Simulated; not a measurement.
# Eu5Pd5Tl4, LDA: a self-consistent calculation at fixed positions

Program: an electronic-structure code (development build), plane waves with its own PAW datasets. The system is an isolated atom, molecule or cluster in a periodic box.

## Input

Lengths are in Å, energies in eV and positions fractional. Keys for the starting density, mixing and convergence are left out.

```yaml
crystal:
  lattice:
    - [17.257288, 0.0, 0.0]
    - [0.0, 17.257288, 0.0]
    - [0.0, 0.0, 17.257288]
  atoms:
    - { symbol: Eu, position: [0.5, 0.5, 0.5] }
    - { symbol: Pd, position: [0.5, 0.331938908, 0.5] }
    - { symbol: Pd, position: [0.377323492, 0.627904483, 0.5] }
    - { symbol: Pd, position: [0.622676508, 0.627904483, 0.5] }
    - { symbol: Eu, position: [0.745353016, 0.5, 0.5] }
    - { symbol: Eu, position: [0.377323492, 0.795965575, 0.5] }
    - { symbol: Tl, position: [0.377323492, 0.545608295, 0.365675946] }
    - { symbol: Eu, position: [0.622676508, 0.795965575, 0.5] }
    - { symbol: Pd, position: [0.745353016, 0.331938908, 0.5] }
    - { symbol: Eu, position: [0.254646984, 0.5, 0.5] }
    - { symbol: Pd, position: [0.254646984, 0.331938908, 0.5] }
    - { symbol: Tl, position: [0.377323492, 0.545608295, 0.634324054] }
    - { symbol: Tl, position: [0.5, 0.671062183, 0.588642638] }
    - { symbol: Tl, position: [0.622676508, 0.545608295, 0.634324054] }
kpoints:
  mp_grid: { grid: [1, 1, 1], shift: [0.0, 0.0, 0.0] }
magnetization:
  spin_polarized: false
scf:
  occupations: { method: fermi_dirac }
  lower_state_search: "off"
hamiltonian:
  pseudopotentials: { kind: paw }
  xc: lda
basis:
  ecutwfc: 420
```

## Result

- Free energy: -121586.9294 eV per cell, -8684.7807 eV per atom (its zero depends on the PAW datasets)
- Energy extrapolated to zero smearing: -121584.4160 eV per cell
- Valence electrons: 227
- k-points at the start of the run: 1
- Spin: not polarised

Electrons near each atom are the smooth valence density's integral over a sphere (radii in Å: Eu 1.40, Pd 1.40, Tl 1.40). The spheres may overlap, only waves up to 11 Å⁻¹ are summed, and the values aren't ionic charges.

| Atom | Electrons |
|---|---|
| Eu 1 | 14.75 |
| Pd 2 | 16.96 |
| Pd 3 | 17.34 |
| Pd 4 | 17.27 |
| Eu 5 | 14.72 |
| Eu 6 | 14.72 |
| Tl 7 | 11.27 |
| Eu 8 | 14.72 |
| Pd 9 | 17.00 |
| Eu 10 | 14.74 |
| Pd 11 | 16.99 |
| Tl 12 | 11.29 |
| Tl 13 | 11.40 |
| Tl 14 | 11.30 |

Long-wave Fourier components of the smooth valence density, as its integral over the cell times exp(-iG·r), in electrons:

| h k l | d, Å | Re | Im |
|---|---|---|---|
| 0 0 1 | 17.257 | -208 | 16.3 |
| 0 1 0 | 17.257 | -134 | 32.4 |
| 1 0 0 | 17.257 | -126 | -8.87 |
| 0 1 1 | 12.203 | 110 | -38.5 |
| 0 1 -1 | 12.203 | 127 | -14.3 |
| 1 0 1 | 12.203 | 106 | -7.55 |
| 1 0 -1 | 12.203 | 119 | 19.1 |
| 1 1 0 | 12.203 | 71.6 | -34.4 |
| 1 -1 0 | 12.203 | 66.7 | 51.1 |
| 1 1 1 | 9.963 | -46.4 | 39.9 |
| 1 1 -1 | 9.963 | -73.7 | 24.8 |
| 1 -1 1 | 9.963 | -58.3 | -32.0 |
| 1 -1 -1 | 9.963 | -55.5 | -54.3 |
| 0 0 2 | 8.629 | 164 | -22.6 |

This state isn't known to be the ground state.
